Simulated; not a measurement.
# O4K2F2S2, r2SCAN: a self-consistent calculation at fixed positions

Program: an electronic-structure code (development build), plane waves with its own PAW datasets. The cell is strained, with displaced atoms. It was generated, and needn't be a real material.

## Input

Lengths are in Å, energies in eV and positions fractional. Keys for the starting density, mixing and convergence are left out.

```yaml
crystal:
  lattice:
    - [6.598678, 0.074497, -0.022814]
    - [0.060597, 5.490947, 0.045062]
    - [-1.359022, 0.020125, 4.389816]
  atoms:
    - { symbol: O, position: [0.674028, 0.015613, 0.324243], spin: 0.1 }
    - { symbol: O, position: [0.316188, 0.53625, 0.65381], spin: 0.1 }
    - { symbol: O, position: [0.314333, 0.977742, 0.668203], spin: 0.1 }
    - { symbol: O, position: [0.691287, 0.459324, 0.290948], spin: 0.1 }
    - { symbol: K, position: [0.274947, 0.25536, 0.132733], spin: 0.1 }
    - { symbol: K, position: [0.719133, 0.740074, 0.868241], spin: 0.1 }
    - { symbol: F, position: [0.87608, 0.279018, 0.764362], spin: 0.1 }
    - { symbol: F, position: [0.101119, 0.733571, 0.256067], spin: 0.1 }
    - { symbol: S, position: [0.816039, 0.251137, 0.377598], spin: 0.1 }
    - { symbol: S, position: [0.158389, 0.748662, 0.558794], spin: 0.1 }
kpoints:
  mp_grid: { grid: [3, 4, 4], shift: [0.0, 0.0, 0.0] }
magnetization:
  spin_polarized: true
scf:
  occupations: { method: fermi_dirac, width: 0.0408 }
hamiltonian:
  pseudopotentials: { kind: paw }
  xc: r2scan
basis:
  ecutwfc: 500
total_charge: 1.0
```

## Result

- Free energy: -8792.5443 eV per cell, -879.2544 eV per atom (its zero depends on the PAW datasets)
- Energy extrapolated to zero smearing: -8792.5371 eV per cell
- Valence electrons: 67
- k-points at the start of the run: 26
- Spin: collinear
- Total spin moment of the cell: about 1.0 μB

Electrons near each atom are the smooth valence density's integral over a sphere (radii in Å: O 0.95, K 1.40, F 0.96, S 1.32). The spheres may overlap, only waves up to 11 Å⁻¹ are summed, and the values aren't ionic charges. The spin moments are the program's own, from other spheres that don't overlap.

| Atom | Electrons | Spin moment, μB |
|---|---|---|
| O 1 | 5.71 | 0.15 |
| O 2 | 5.83 | 0.10 |
| O 3 | 5.64 | 0.28 |
| O 4 | 6.05 | 0.04 |
| K 5 | 7.83 | 0.00 |
| K 6 | 7.84 | 0.00 |
| F 7 | 6.75 | 0.02 |
| F 8 | 7.09 | 0.01 |
| S 9 | 7.95 | 0.01 |
| S 10 | 9.15 | 0.02 |

Long-wave Fourier components of the smooth valence density, as its integral over the cell times exp(-iG·r), in electrons:

| h k l | d, Å | Re | Im |
|---|---|---|---|
| 1 0 0 | 6.295 | 2.50 | 1.03 |
| 0 1 0 | 5.489 | -2.35 | -0.04 |
| 0 0 1 | 4.385 | -6.22 | -1.95 |
| 1 0 -1 | 4.242 | -3.58 | 3.22 |
| 1 1 0 | 4.192 | 2.93 | -0.06 |
| 1 -1 0 | 4.085 | -6.29 | -1.37 |
| 0 1 1 | 3.454 | -4.33 | -1.85 |
| 0 1 -1 | 3.399 | 2.12 | -1.63 |
| 1 1 -1 | 3.360 | -22.9 | -2.13 |
| 1 -1 -1 | 3.354 | 21.1 | -0.54 |
| 1 0 1 | 3.179 | 2.72 | 2.01 |
| 2 0 0 | 3.148 | -23.1 | -0.55 |
| 2 0 -1 | 3.021 | 18.2 | 0.46 |
| 1 1 1 | 2.782 | 0.39 | -2.20 |

This state isn't known to be the ground state.
